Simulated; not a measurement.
# Eu2Se6Yb2, PBE: a self-consistent calculation at fixed positions

Program: an electronic-structure code (development build), plane waves with its own PAW datasets. The cell is a known structure type with other elements put in, at an estimated volume. It was generated, and needn't be a real material.

## Input

Lengths are in Å, energies in eV and positions fractional. Keys for the starting density, mixing and convergence are left out.

```yaml
crystal:
  lattice:
    - [4.06380283, 0.0, 0.0]
    - [2.03190142, -6.5505503, 0.0]
    - [0.0, 0.0, -9.93738619]
  atoms:
    - { symbol: Eu, position: [0.74759, 0.50482, 0.75] }
    - { symbol: Eu, position: [0.25241, 0.49518, 0.25] }
    - { symbol: Se, position: [0.0831, 0.8338, 0.75] }
    - { symbol: Se, position: [0.9169, 0.1662, 0.25] }
    - { symbol: Yb, position: [0.0, 0.0, 0.0] }
    - { symbol: Yb, position: [0.0, 0.0, 0.5] }
    - { symbol: Se, position: [0.35719, 0.28562, 0.9393] }
    - { symbol: Se, position: [0.64281, 0.71438, 0.4393] }
    - { symbol: Se, position: [0.64281, 0.71438, 0.0607] }
    - { symbol: Se, position: [0.35719, 0.28562, 0.5607] }
kpoints:
  mp_grid: { grid: [5, 3, 2], shift: [0.5, 0.0, 0.5] }
magnetization:
  spin_polarized: true
scf:
  occupations: { method: methfessel_paxton, width: 0.0504 }
hamiltonian:
  pseudopotentials: { kind: paw }
  xc: pbe
total_charge: 1
basis:
  ecutwfc: 420
```

## Result

- Free energy: -77962.2418 eV per cell, -7796.2242 eV per atom (its zero depends on the PAW datasets)
- Energy extrapolated to zero smearing: -77962.2428 eV per cell
- Valence electrons: 177
- k-points at the start of the run: 8
- Spin: collinear
- Total spin moment of the cell: about 11.3 μB

Electrons near each atom are the smooth valence density's integral over a sphere (radii in Å: Eu 1.40, Se 1.40, Yb 1.40). The spheres may overlap, only waves up to 11 Å⁻¹ are summed, and the values aren't ionic charges. The spin moments are the program's own, from other spheres that don't overlap.

| Atom | Electrons | Spin moment, μB |
|---|---|---|
| Eu 1 | 14.62 | 6.45 |
| Eu 2 | 14.62 | 6.45 |
| Se 3 | 15.04 | -0.14 |
| Se 4 | 15.04 | -0.14 |
| Yb 5 | 22.01 | -0.32 |
| Yb 6 | 22.01 | -0.32 |
| Se 7 | 14.95 | -0.15 |
| Se 8 | 14.95 | -0.15 |
| Se 9 | 14.95 | -0.15 |
| Se 10 | 14.95 | -0.15 |

Long-wave Fourier components of the smooth valence density, as its integral over the cell times exp(-iG·r), in electrons:

| h k l | d, Å | Re | Im |
|---|---|---|---|
| 0 1 0 | 6.551 | 15.9 | 0.00 |
| 0 1 1 | 5.469 | -4.80 | 0.00 |
| 0 1 -1 | 5.469 | 4.80 | 0.00 |
| 0 0 2 | 4.969 | 26.3 | 0.00 |
| 0 1 2 | 3.959 | 40.1 | 0.00 |
| 0 1 -2 | 3.959 | 40.1 | 0.00 |
| 1 0 0 | 3.881 | 27.2 | 0.00 |
| 1 1 0 | 3.881 | 27.2 | 0.00 |
| 1 0 1 | 3.615 | 4.10 | 0.00 |
| 1 0 -1 | 3.615 | -4.10 | 0.00 |
| 1 1 1 | 3.615 | -4.09 | 0.00 |
| 1 1 -1 | 3.615 | 4.09 | 0.00 |
| 0 2 0 | 3.275 | 2.20 | 0.00 |
| 0 2 1 | 3.111 | -25.4 | 0.00 |

This state isn't known to be the ground state.
